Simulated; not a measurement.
# Pu2O4, r2SCAN +U: a self-consistent calculation at fixed positions

Program: an electronic-structure code (development build), plane waves with its own PAW datasets. The cell is a known structure type with other elements put in, at an estimated volume. It was generated, and needn't be a real material.

## Input

Lengths are in Å, energies in eV and positions fractional. Keys for the starting density, mixing and convergence are left out.

```yaml
crystal:
  lattice:
    - [0.0, 2.741905, 2.741905]
    - [5.48381, 0.0, 5.48381]
    - [2.741905, 2.741905, 0.0]
  atoms:
    - { symbol: Pu, position: [0.0, 0.0, 0.0], spin: 5.0 }
    - { symbol: Pu, position: [0.0, 0.5, 0.0], spin: 5.0 }
    - { symbol: O, position: [0.25, 0.125, 0.25] }
    - { symbol: O, position: [0.25, 0.625, 0.25] }
    - { symbol: O, position: [0.75, 0.375, 0.75] }
    - { symbol: O, position: [0.75, 0.875, 0.75] }
kpoints:
  mp_grid: { grid: [6, 3, 6], shift: [0.0, 0.5, 0.0] }
magnetization:
  spin_polarized: true
scf:
  occupations: { method: methfessel_paxton, width: 0.045 }
hamiltonian:
  pseudopotentials: { kind: paw }
  xc: r2scan
  hubbard:
    projectors: all-electron-ortho-atomic
    sites: [{ species: Pu, l: f, u_eff: 6.84 }]
    double_counting: amf
basis:
  ecutwfc: 500
```

## Result

- Free energy: -32456.3243 eV per cell, -5409.3874 eV per atom (its zero depends on the PAW datasets)
- Energy extrapolated to zero smearing: -32456.3243 eV per cell
- Valence electrons: 56
- k-points at the start of the run: 56 (the crystal's symmetry wasn't imposed)
- Spin: collinear
- Total spin moment of the cell: about 0.0 μB

Electrons near each atom are the smooth valence density's integral over a sphere (radii in Å: Pu 1.40, O 0.95). The spheres may overlap, only waves up to 11 Å⁻¹ are summed, and the values aren't ionic charges. The spin moments are the program's own, from other spheres that don't overlap.

| Atom | Electrons | Spin moment, μB |
|---|---|---|
| Pu 1 | 13.04 | -0.02 |
| Pu 2 | 13.04 | -0.02 |
| O 3 | 5.75 | 0.02 |
| O 4 | 5.75 | 0.01 |
| O 5 | 5.75 | 0.01 |
| O 6 | 5.75 | 0.02 |

Long-wave Fourier components of the smooth valence density, as the integral over the cell of the density times exp(-iG·r), in electrons:

| h k l | d, Å | Re | Im |
|---|---|---|---|
| 1 1 1 | 3.307 | 0.03 | 0.00 |
| 0 2 0 | 3.166 | 15.7 | 0.00 |
| 1 0 0 | 3.166 | 15.7 | 0.00 |
| 1 2 1 | 3.166 | 15.7 | 0.00 |
| 0 0 1 | 3.166 | 15.6 | 0.00 |
| 0 2 1 | 2.742 | -4.36 | 0.00 |
| 1 0 1 | 2.742 | -4.36 | 0.00 |
| 1 2 0 | 2.742 | -4.36 | 0.00 |
| 1 3 1 | 2.516 | -0.05 | 0.00 |
| 0 3 0 | 2.111 | 0.03 | 0.00 |
| 1 3 0 | 2.111 | -0.03 | 0.00 |
| 1 4 1 | 1.939 | 17.9 | 0.00 |
| 1 -2 0 | 1.939 | 17.9 | 0.00 |
| 2 2 1 | 1.939 | 17.9 | 0.00 |

This state isn't known to be the ground state. An open f shell has many self-consistent states, and a run often ends in a higher one.
